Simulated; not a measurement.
# Os2LuSi2, r2SCAN: a self-consistent calculation at fixed positions

Program: an electronic-structure code (development build), plane waves with its own PAW datasets. The cell is strained, with displaced atoms. It was generated, and needn't be a real material.

## Input

Lengths are in Å, energies in eV and positions fractional. Keys for the starting density, mixing and convergence are left out.

```yaml
crystal:
  lattice:
    - [-0.004256, 4.065744, 0.000985]
    - [4.059757, -0.004256, -0.013099]
    - [2.042971, 2.0296, -4.734569]
  atoms:
    - { symbol: Os, position: [0.771115, 0.248343, 0.48119] }
    - { symbol: Os, position: [0.239409, 0.725759, 0.490635] }
    - { symbol: Lu, position: [0.027966, 0.037811, 0.987791] }
    - { symbol: Si, position: [0.389531, 0.353778, 0.254583] }
    - { symbol: Si, position: [0.618014, 0.603179, 0.760191] }
kpoints:
  mp_grid: { grid: [5, 5, 4], shift: [0.0, 0.0, 0.0] }
magnetization:
  spin_polarized: false
scf:
  occupations: { method: fermi_dirac, width: 0.041 }
  lower_state_search: "off"
hamiltonian:
  pseudopotentials: { kind: paw }
  xc: r2scan
basis:
  ecutwfc: 500
```

## Result

- Free energy: -38820.3455 eV per cell, -7764.0691 eV per atom (its zero depends on the PAW datasets)
- Energy extrapolated to zero smearing: -38820.3368 eV per cell
- Valence electrons: 65
- k-points at the start of the run: 51
- Spin: not polarised

Electrons near each atom are the smooth valence density's integral over a sphere (radii in Å: Os 1.40, Lu 1.40, Si 1.40). The spheres may overlap, only waves up to 11 Å⁻¹ are summed, and the values aren't ionic charges.

| Atom | Electrons |
|---|---|
| Os 1 | 15.35 |
| Os 2 | 15.35 |
| Lu 3 | 22.91 |
| Si 4 | 4.59 |
| Si 5 | 4.20 |

Long-wave Fourier components of the smooth valence density, as its integral over the cell times exp(-iG·r), in electrons:

| h k l | d, Å | Re | Im |
|---|---|---|---|
| 0 0 1 | 4.728 | -4.24 | -0.66 |
| 0 1 1 | 3.739 | 17.3 | -3.18 |
| 1 0 0 | 3.736 | 18.4 | -3.39 |
| 1 0 1 | 3.735 | 15.2 | -1.82 |
| 0 1 0 | 3.722 | 14.6 | -5.03 |
| 1 -1 0 | 2.876 | 1.26 | 2.73 |
| 1 1 1 | 2.870 | 0.59 | -7.82 |
| 0 1 2 | 2.498 | 15.8 | -1.28 |
| 1 0 -1 | 2.492 | 13.5 | -3.56 |
| 1 0 2 | 2.491 | 16.6 | -0.35 |
| 0 1 -1 | 2.482 | 16.6 | -4.56 |
| 1 -1 -1 | 2.462 | 29.1 | -3.10 |
| 1 1 2 | 2.458 | 28.3 | -0.68 |
| 1 -1 1 | 2.452 | 29.1 | 1.70 |

This state isn't known to be the ground state.
